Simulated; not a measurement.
# Si2Tm2Cu2, a composed functional: a self-consistent calculation at fixed positions

Program: an electronic-structure code (development build), plane waves with its own PAW datasets. The cell is strained, with displaced atoms. It was generated, and needn't be a real material.

## Input

Lengths are in Å, energies in eV and positions fractional. Keys for the starting density, mixing and convergence are left out.

```yaml
crystal:
  lattice:
    - [4.27624, 0.046048, -0.063536]
    - [-2.098242, 3.711616, -0.026788]
    - [-0.110228, -0.117303, 7.116593]
  atoms:
    - { symbol: Si, position: [0.323329, 0.679125, 0.756065] }
    - { symbol: Si, position: [0.673369, 0.317737, 0.256232] }
    - { symbol: Tm, position: [0.002144, 0.997546, 0.997767] }
    - { symbol: Tm, position: [0.003231, 0.973086, 0.487173] }
    - { symbol: Cu, position: [0.321416, 0.628904, 0.256169] }
    - { symbol: Cu, position: [0.625402, 0.334751, 0.730319] }
kpoints:
  mp_grid: { grid: [5, 5, 3], shift: [0.0, 0.0, 0.0] }
magnetization:
  spin_polarized: false
scf:
  occupations: { method: fermi_dirac, width: 0.0447 }
  lower_state_search: "off"
hamiltonian:
  pseudopotentials: { kind: paw }
  xc: { exchange: slater, correlation: pbe }
basis:
  ecutwfc: 420
```

## Result

- Free energy: -39443.0988 eV per cell, -6573.8498 eV per atom (its zero depends on the PAW datasets)
- Energy extrapolated to zero smearing: -39442.9881 eV per cell
- Valence electrons: 92
- k-points at the start of the run: 38
- Spin: not polarised

Electrons near each atom are the smooth valence density's integral over a sphere (radii in Å: Si 1.40, Tm 1.40, Cu 1.40). The spheres may overlap, only waves up to 11 Å⁻¹ are summed, and the values aren't ionic charges.

| Atom | Electrons |
|---|---|
| Si 1 | 3.27 |
| Si 2 | 3.30 |
| Tm 3 | 20.88 |
| Tm 4 | 20.92 |
| Cu 5 | 18.64 |
| Cu 6 | 18.64 |

Long-wave Fourier components of the smooth valence density, as its integral over the cell times exp(-iG·r), in electrons:

| h k l | d, Å | Re | Im |
|---|---|---|---|
| 0 0 1 | 7.112 | -2.86 | -1.53 |
| 1 0 0 | 3.743 | 15.5 | -3.67 |
| 0 1 0 | 3.733 | 14.5 | 1.05 |
| 1 -1 0 | 3.676 | 23.0 | -4.33 |
| 0 0 2 | 3.556 | 0.41 | 0.92 |
| 1 0 -1 | 3.371 | 23.6 | 4.37 |
| 0 1 -1 | 3.349 | -20.1 | -2.96 |
| 1 -1 -1 | 3.279 | -25.3 | 3.50 |
| 0 1 1 | 3.263 | 23.2 | 0.47 |
| 1 0 1 | 3.256 | -20.2 | -5.88 |
| 1 -1 1 | 3.252 | 27.3 | 4.43 |
| 1 0 -2 | 2.634 | 41.2 | -2.18 |
| 0 1 -2 | 2.616 | 48.9 | 0.57 |
| 1 -1 -2 | 2.569 | 40.4 | -6.02 |

This state isn't known to be the ground state.
